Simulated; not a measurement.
# YPd, r2SCAN with spin-orbit coupling: a self-consistent calculation at fixed positions

Program: an electronic-structure code (development build), plane waves with its own PAW datasets. The cell is a known structure type with other elements put in, at an estimated volume. It was generated, and needn't be a real material.

## Input

Lengths are in Å, energies in eV and positions fractional. Keys for the starting density, mixing and convergence are left out.

```yaml
crystal:
  lattice:
    - [0.0, 2.736678, 2.736678]
    - [2.736678, 0.0, 2.736678]
    - [2.736678, 2.736678, 0.0]
  atoms:
    - { symbol: "Y", position: [0.5, 0.5, 0.5] }
    - { symbol: Pd, position: [0.0, 0.0, 0.0] }
kpoints:
  mp_grid: { grid: [6, 6, 6], shift: [0.0, 0.0, 0.0] }
magnetization:
  noncollinear: true
  spin_orbit: true
scf:
  occupations: { method: fermi_dirac }
hamiltonian:
  pseudopotentials: { kind: paw_fr }
  xc: r2scan
basis:
  ecutwfc: 500
```

## Result

- Free energy: -10834.7027 eV per cell, -5417.3513 eV per atom (its zero depends on the PAW datasets)
- Energy extrapolated to zero smearing: -10834.6794 eV per cell
- Valence electrons: 29
- k-points at the start of the run: 16
- Spin: spinor wavefunctions, with every site's spin moment under 0.01 μB

Electrons near each atom are the smooth valence density's integral over a sphere (radii in Å: Y 1.40, Pd 1.40). The spheres may overlap, only waves up to 11 Å⁻¹ are summed, and the values aren't ionic charges.

| Atom | Electrons |
|---|---|
| Y 1 | 9.07 |
| Pd 2 | 17.60 |

Long-wave Fourier components of the smooth valence density, as the integral over the cell of the density times exp(-iG·r), in electrons:

| h k l | d, Å | Re | Im |
|---|---|---|---|
| 0 0 1 | 3.160 | 6.62 | 0.00 |
| 0 1 0 | 3.160 | 6.62 | 0.00 |
| 1 0 0 | 3.160 | 6.62 | 0.00 |
| 1 1 1 | 3.160 | 6.62 | 0.00 |
| 0 1 1 | 2.737 | 15.5 | 0.00 |
| 1 0 1 | 2.737 | 15.5 | 0.00 |
| 1 1 0 | 2.737 | 15.5 | 0.00 |
| 0 1 -1 | 1.935 | 9.67 | 0.00 |
| 1 0 -1 | 1.935 | 9.67 | 0.00 |
| 1 1 2 | 1.935 | 9.67 | 0.00 |
| 1 2 1 | 1.935 | 9.67 | 0.00 |
| 1 -1 0 | 1.935 | 9.67 | 0.00 |
| 2 1 1 | 1.935 | 9.67 | 0.00 |
| 0 1 2 | 1.650 | 3.45 | 0.00 |

This state isn't known to be the ground state.
